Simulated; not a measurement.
# S5Zn5, a composed functional: a self-consistent calculation at fixed positions

Program: an electronic-structure code (development build), plane waves with its own PAW datasets. The cell is a slab in vacuum. It was generated, and needn't be a real material.

## Input

Lengths are in Å, energies in eV and positions fractional. Keys for the starting density, mixing and convergence are left out.

```yaml
crystal:
  lattice:
    - [3.271507, 0.0, 0.0]
    - [0.002783, 3.263354, 0.0]
    - [0.0, 0.0, 23.957172]
  atoms:
    - { symbol: S, position: [0.411144, 0.49142, 0.108927] }
    - { symbol: S, position: [0.47309, 0.514339, 0.249156] }
    - { symbol: S, position: [0.501544, 0.480153, 0.374933] }
    - { symbol: S, position: [0.443825, 0.480572, 0.510041] }
    - { symbol: S, position: [0.508635, 0.453982, 0.64848] }
    - { symbol: Zn, position: [0.01416, 0.015646, 0.029817] }
    - { symbol: Zn, position: [0.945158, 0.956818, 0.171195] }
    - { symbol: Zn, position: [0.03302, 0.007568, 0.318166] }
    - { symbol: Zn, position: [0.008473, 0.025628, 0.442478] }
    - { symbol: Zn, position: [0.994216, 0.927223, 0.577441] }
kpoints:
  mp_grid: { grid: [6, 6, 1], shift: [0.0, 0.5, 0.0] }
magnetization:
  spin_polarized: false
scf:
  occupations: { method: gaussian, width: 0.0433 }
  lower_state_search: "off"
hamiltonian:
  pseudopotentials: { kind: paw }
  xc:
    exchange: { pbe: { weight: 1.0, kappa: 0.785, mu: 0.2705 } }
    correlation: pbe
basis:
  ecutwfc: 420
```

## Result

- Free energy: -21256.5275 eV per cell, -2125.6528 eV per atom (its zero depends on the PAW datasets)
- Energy extrapolated to zero smearing: -21256.5220 eV per cell
- Valence electrons: 90
- k-points at the start of the run: 18
- Spin: not polarised

Electrons near each atom are the smooth valence density's integral over a sphere (radii in Å: S 1.32, Zn 1.40). The spheres may overlap, only waves up to 11 Å⁻¹ are summed, and the values aren't ionic charges.

| Atom | Electrons |
|---|---|
| S 1 | 5.15 |
| S 2 | 5.13 |
| S 3 | 5.28 |
| S 4 | 5.20 |
| S 5 | 4.93 |
| Zn 6 | 10.80 |
| Zn 7 | 10.86 |
| Zn 8 | 10.98 |
| Zn 9 | 10.92 |
| Zn 10 | 10.85 |

Long-wave Fourier components of the smooth valence density, as its integral over the cell times exp(-iG·r), in electrons:

| h k l | d, Å | Re | Im |
|---|---|---|---|
| 0 0 1 | 23.957 | -18.2 | -30.9 |
| 0 0 2 | 11.979 | 11.5 | -13.2 |
| 0 0 3 | 7.986 | 3.58 | -1.06 |
| 0 0 4 | 5.989 | -4.30 | -7.76 |
| 0 0 5 | 4.791 | 8.83 | -0.97 |
| 0 0 6 | 3.993 | 7.31 | 0.84 |
| 0 0 7 | 3.422 | 14.3 | -22.7 |
| 1 0 0 | 3.272 | 28.7 | -2.79 |
| 0 1 0 | 3.263 | 27.5 | 2.05 |
| 1 0 1 | 3.241 | -3.35 | -10.2 |
| 1 0 -1 | 3.241 | -1.20 | 12.7 |
| 0 1 1 | 3.233 | -1.81 | -12.5 |
| 0 1 -1 | 3.233 | -1.46 | 11.2 |
| 1 0 2 | 3.156 | 12.3 | -4.62 |

This state isn't known to be the ground state.
